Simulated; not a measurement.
# Se6KBiCs2, Hartree-Fock: a self-consistent calculation at fixed positions

Program: an electronic-structure code (development build), plane waves with its own PAW datasets. The cell is a known structure type with other elements put in, at an estimated volume. It was generated, and needn't be a real material.

## Input

Lengths are in Å, energies in eV and positions fractional. Keys for the starting density, mixing and convergence are left out.

```yaml
crystal:
  lattice:
    - [0.0, 5.348013, 5.348013]
    - [5.348013, 0.0, 5.348013]
    - [5.348013, 5.348013, 0.0]
  atoms:
    - { symbol: Se, position: [0.76, 0.24, 0.24] }
    - { symbol: Se, position: [0.24, 0.76, 0.24] }
    - { symbol: Se, position: [0.24, 0.76, 0.76] }
    - { symbol: Se, position: [0.76, 0.24, 0.76] }
    - { symbol: Se, position: [0.24, 0.24, 0.76] }
    - { symbol: Se, position: [0.76, 0.76, 0.24] }
    - { symbol: K, position: [0.5, 0.5, 0.5] }
    - { symbol: Bi, position: [0.0, 0.0, 0.0] }
    - { symbol: Cs, position: [0.25, 0.25, 0.25] }
    - { symbol: Cs, position: [0.75, 0.75, 0.75] }
kpoints:
  mp_grid: { grid: [2, 2, 2], shift: [0, 0, 0] }
magnetization:
  spin_polarized: false
scf:
  occupations: { method: fermi_dirac, width: 0.0243 }
hamiltonian:
  pseudopotentials: { kind: paw }
  xc: hf
basis:
  ecutwfc: 420
```

## Result

The hybrid ran on the mesh above. Its free energy and density were then corrected to a 3×3×3 mesh, by adding the change that a PBE run showed between the two meshes.

- Free energy: -57565.7094 eV per cell, -5756.5709 eV per atom (its zero depends on the PAW datasets)
- Valence electrons: 138
- k-points at the start of the run: 3
- Spin: not polarised

Electrons near each atom are the smooth valence density's integral over a sphere (radii in Å: Se 1.40, K 1.40, Bi 1.40, Cs 1.40). The spheres may overlap, only waves up to 11 Å⁻¹ are summed, and the values aren't ionic charges.

| Atom | Electrons |
|---|---|
| Se 1 | 14.92 |
| Se 2 | 14.92 |
| Se 3 | 14.92 |
| Se 4 | 14.92 |
| Se 5 | 14.92 |
| Se 6 | 14.92 |
| K 7 | 8.05 |
| Bi 8 | 12.97 |
| Cs 9 | 6.71 |
| Cs 10 | 6.71 |

Long-wave Fourier components of the smooth valence density, as its integral over the cell times exp(-iG·r), in electrons:

| h k l | d, Å | Re | Im |
|---|---|---|---|
| 0 0 1 | 6.175 | 10.3 | 0.00 |
| 0 1 0 | 6.175 | 10.3 | 0.00 |
| 1 0 0 | 6.175 | 10.3 | 0.00 |
| 1 1 1 | 6.175 | 10.3 | 0.00 |
| 0 1 1 | 5.348 | 34.8 | 0.00 |
| 1 0 1 | 5.348 | 34.8 | 0.00 |
| 1 1 0 | 5.348 | 34.8 | 0.00 |
| 0 1 -1 | 3.782 | -0.21 | 0.00 |
| 1 0 -1 | 3.782 | -0.21 | 0.00 |
| 1 1 2 | 3.782 | -0.21 | 0.00 |
| 1 2 1 | 3.782 | -0.21 | 0.00 |
| 1 -1 0 | 3.782 | -0.21 | 0.00 |
| 2 1 1 | 3.782 | -0.21 | 0.00 |
| 0 1 2 | 3.225 | 1.63 | 0.00 |

This state isn't known to be the ground state.
